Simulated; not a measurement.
# Ca7C7N14, a composed functional: a self-consistent calculation at fixed positions

Program: an electronic-structure code (development build), plane waves with its own PAW datasets. The cell is a slab in vacuum. It was generated, and needn't be a real material.

## Input

Lengths are in Å, energies in eV and positions fractional. Keys for the starting density, mixing and convergence are left out.

```yaml
crystal:
  lattice:
    - [3.658323, 0.0, 0.0]
    - [-1.868448, -4.773149, 0.0]
    - [0.0, 0.0, 35.214068]
  atoms:
    - { symbol: Ca, position: [0.671431, 0.136683, 0.072637] }
    - { symbol: Ca, position: [0.200866, 0.274521, 0.17236] }
    - { symbol: Ca, position: [0.743993, 0.421953, 0.260249] }
    - { symbol: Ca, position: [0.254376, 0.589102, 0.354992] }
    - { symbol: Ca, position: [0.877188, 0.730592, 0.444474] }
    - { symbol: Ca, position: [0.447078, 0.893632, 0.534713] }
    - { symbol: Ca, position: [0.943893, 0.986932, 0.628575] }
    - { symbol: C, position: [0.402808, 0.562677, 0.022063] }
    - { symbol: C, position: [0.913372, 0.674904, 0.122199] }
    - { symbol: C, position: [0.469804, 0.858406, 0.212256] }
    - { symbol: C, position: [0.057206, 0.009979, 0.31104] }
    - { symbol: C, position: [0.570949, 0.149379, 0.402199] }
    - { symbol: C, position: [0.138534, 0.289681, 0.496093] }
    - { symbol: C, position: [0.714171, 0.453308, 0.586855] }
    - { symbol: "N", position: [0.185024, 0.207662, 0.042634] }
    - { symbol: "N", position: [0.706808, 0.300618, 0.133096] }
    - { symbol: "N", position: [0.281537, 0.4751, 0.229642] }
    - { symbol: "N", position: [0.862223, 0.645525, 0.323416] }
    - { symbol: "N", position: [0.422206, 0.789284, 0.413855] }
    - { symbol: "N", position: [0.944983, 0.917759, 0.503268] }
    - { symbol: "N", position: [0.525412, 0.096368, 0.598686] }
    - { symbol: "N", position: [0.579646, 0.946257, 0.019168] }
    - { symbol: "N", position: [0.093496, 0.082154, 0.108121] }
    - { symbol: "N", position: [0.63489, 0.189882, 0.200051] }
    - { symbol: "N", position: [0.185595, 0.376255, 0.294223] }
    - { symbol: "N", position: [0.800247, 0.522638, 0.390445] }
    - { symbol: "N", position: [0.372878, 0.686654, 0.480074] }
    - { symbol: "N", position: [0.963703, 0.819682, 0.569653] }
kpoints:
  mp_grid: { grid: [5, 4, 1], shift: [0.0, 0.0, 0.0] }
magnetization:
  spin_polarized: false
scf:
  occupations: { method: fermi_dirac }
  lower_state_search: "off"
hamiltonian:
  pseudopotentials: { kind: paw }
  xc: { exchange: { b88: 0.37, slater: 0.63 }, correlation: pbe }
basis:
  ecutwfc: 420
```

## Result

- Free energy: -19320.6953 eV per cell, -690.0248 eV per atom (its zero depends on the PAW datasets)
- Energy extrapolated to zero smearing: -19320.5056 eV per cell
- Valence electrons: 168
- k-points at the start of the run: 11
- Spin: not polarised

Electrons near each atom are the smooth valence density's integral over a sphere (radii in Å: Ca 1.40, C 1.06, N 1.02). The spheres may overlap, only waves up to 11 Å⁻¹ are summed, and the values aren't ionic charges.

| Atom | Electrons |
|---|---|
| Ca 1 | 9.28 |
| Ca 2 | 9.08 |
| Ca 3 | 9.09 |
| Ca 4 | 9.32 |
| Ca 5 | 9.21 |
| Ca 6 | 9.18 |
| Ca 7 | 8.80 |
| C 8 | 3.06 |
| C 9 | 3.07 |
| C 10 | 3.24 |
| C 11 | 3.14 |
| C 12 | 3.17 |
| C 13 | 3.12 |
| C 14 | 3.17 |
| N 15 | 4.45 |
| N 16 | 4.48 |
| N 17 | 4.57 |
| N 18 | 4.59 |
| N 19 | 4.59 |
| N 20 | 4.59 |
| N 21 | 4.64 |
| N 22 | 4.31 |
| N 23 | 4.44 |
| N 24 | 4.70 |
| N 25 | 4.52 |
| N 26 | 4.59 |
| N 27 | 4.51 |
| N 28 | 4.54 |

Long-wave Fourier components of the smooth valence density, as its integral over the cell times exp(-iG·r), in electrons:

| h k l | d, Å | Re | Im |
|---|---|---|---|
| 0 0 1 | 35.214 | -34.5 | -65.2 |
| 0 0 2 | 17.607 | 20.5 | -25.6 |
| 0 0 3 | 11.738 | -5.07 | -0.99 |
| 0 0 4 | 8.803 | -4.85 | -17.1 |
| 0 0 5 | 7.043 | 9.94 | -8.65 |
| 0 0 6 | 5.869 | -4.10 | -3.43 |
| 0 0 7 | 5.031 | -3.77 | -12.1 |
| 0 1 0 | 4.773 | 5.37 | -1.01 |
| 0 1 1 | 4.730 | -11.7 | -11.1 |
| 0 1 -1 | 4.730 | 12.4 | -56.9 |
| 0 1 2 | 4.607 | -1.34 | -8.58 |
| 0 1 -2 | 4.607 | 51.2 | 48.6 |
| 0 1 3 | 4.422 | -2.01 | 1.24 |
| 0 1 -3 | 4.422 | -11.5 | 3.22 |

This state isn't known to be the ground state.
